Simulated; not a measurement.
# Na2B2F8, r2SCAN: a self-consistent calculation at fixed positions

Program: an electronic-structure code (development build), plane waves with its own PAW datasets. The cell is a known structure type with other elements put in, at an estimated volume, with no exact symmetry. It was generated, and needn't be a real material.

## Input

Lengths are in Å, energies in eV and positions fractional. Keys for the starting density, mixing and convergence are left out.

```yaml
crystal:
  lattice:
    - [3.44445148, 3.18535514, 0.01528823]
    - [3.43676969, -3.17696816, -0.00674454]
    - [-0.00848744, -0.02389622, -6.76333933]
  atoms:
    - { symbol: Na, position: [0.655643, 0.351146, 0.754825] }
    - { symbol: Na, position: [0.322024, 0.649559, 0.250579] }
    - { symbol: B, position: [0.178477, 0.846798, 0.755839] }
    - { symbol: B, position: [0.830338, 0.172437, 0.251337] }
    - { symbol: F, position: [0.261216, 0.713879, 0.914365] }
    - { symbol: F, position: [0.728277, 0.271091, 0.433709] }
    - { symbol: F, position: [0.720937, 0.292839, 0.085312] }
    - { symbol: F, position: [0.303373, 0.708546, 0.573248] }
    - { symbol: F, position: [0.193855, 0.097556, 0.761599] }
    - { symbol: F, position: [0.784997, 0.840658, 0.263738] }
    - { symbol: F, position: [0.146364, 0.168241, 0.262996] }
    - { symbol: F, position: [0.877275, 0.78467, 0.74403] }
kpoints:
  mp_grid: { grid: [4, 4, 3], shift: [0.5, 0.5, 0.0] }
magnetization:
  spin_polarized: false
scf:
  occupations: { method: fermi_dirac }
  lower_state_search: "off"
hamiltonian:
  pseudopotentials: { kind: paw }
  xc: r2scan
basis:
  ecutwfc: 500
```

## Result

- Free energy: -9781.1468 eV per cell, -815.0956 eV per atom (its zero depends on the PAW datasets)
- Energy extrapolated to zero smearing: -9781.1468 eV per cell
- Valence electrons: 80
- k-points at the start of the run: 24
- Spin: not polarised

Electrons near each atom are the smooth valence density's integral over a sphere (radii in Å: Na 1.40, B 1.15, F 0.96). The spheres may overlap, only waves up to 11 Å⁻¹ are summed, and the values aren't ionic charges.

| Atom | Electrons |
|---|---|
| Na 1 | 8.25 |
| Na 2 | 8.27 |
| B 3 | 7.53 |
| B 4 | 5.45 |
| F 5 | 6.97 |
| F 6 | 6.86 |
| F 7 | 6.89 |
| F 8 | 6.82 |
| F 9 | 7.04 |
| F 10 | 6.77 |
| F 11 | 6.81 |
| F 12 | 6.85 |

Long-wave Fourier components of the smooth valence density, as its integral over the cell times exp(-iG·r), in electrons:

| h k l | d, Å | Re | Im |
|---|---|---|---|
| 0 0 1 | 6.763 | -1.35 | 0.28 |
| 1 0 0 | 4.677 | 1.59 | -0.75 |
| 0 1 0 | 4.666 | 0.45 | 2.45 |
| 1 0 -1 | 3.859 | -3.04 | -1.31 |
| 0 1 1 | 3.847 | -5.29 | -0.47 |
| 1 0 1 | 3.835 | 4.49 | -0.65 |
| 0 1 -1 | 3.834 | 3.86 | -0.21 |
| 1 1 0 | 3.441 | 28.6 | -1.15 |
| 0 0 2 | 3.382 | -26.4 | 2.62 |
| 1 -1 0 | 3.181 | -6.90 | -3.19 |
| 1 1 -1 | 3.070 | -0.45 | -1.92 |
| 1 1 1 | 3.063 | 0.73 | 2.25 |
| 1 -1 -1 | 2.886 | -19.0 | -2.08 |
| 1 -1 1 | 2.871 | 17.7 | -3.23 |

This state isn't known to be the ground state.
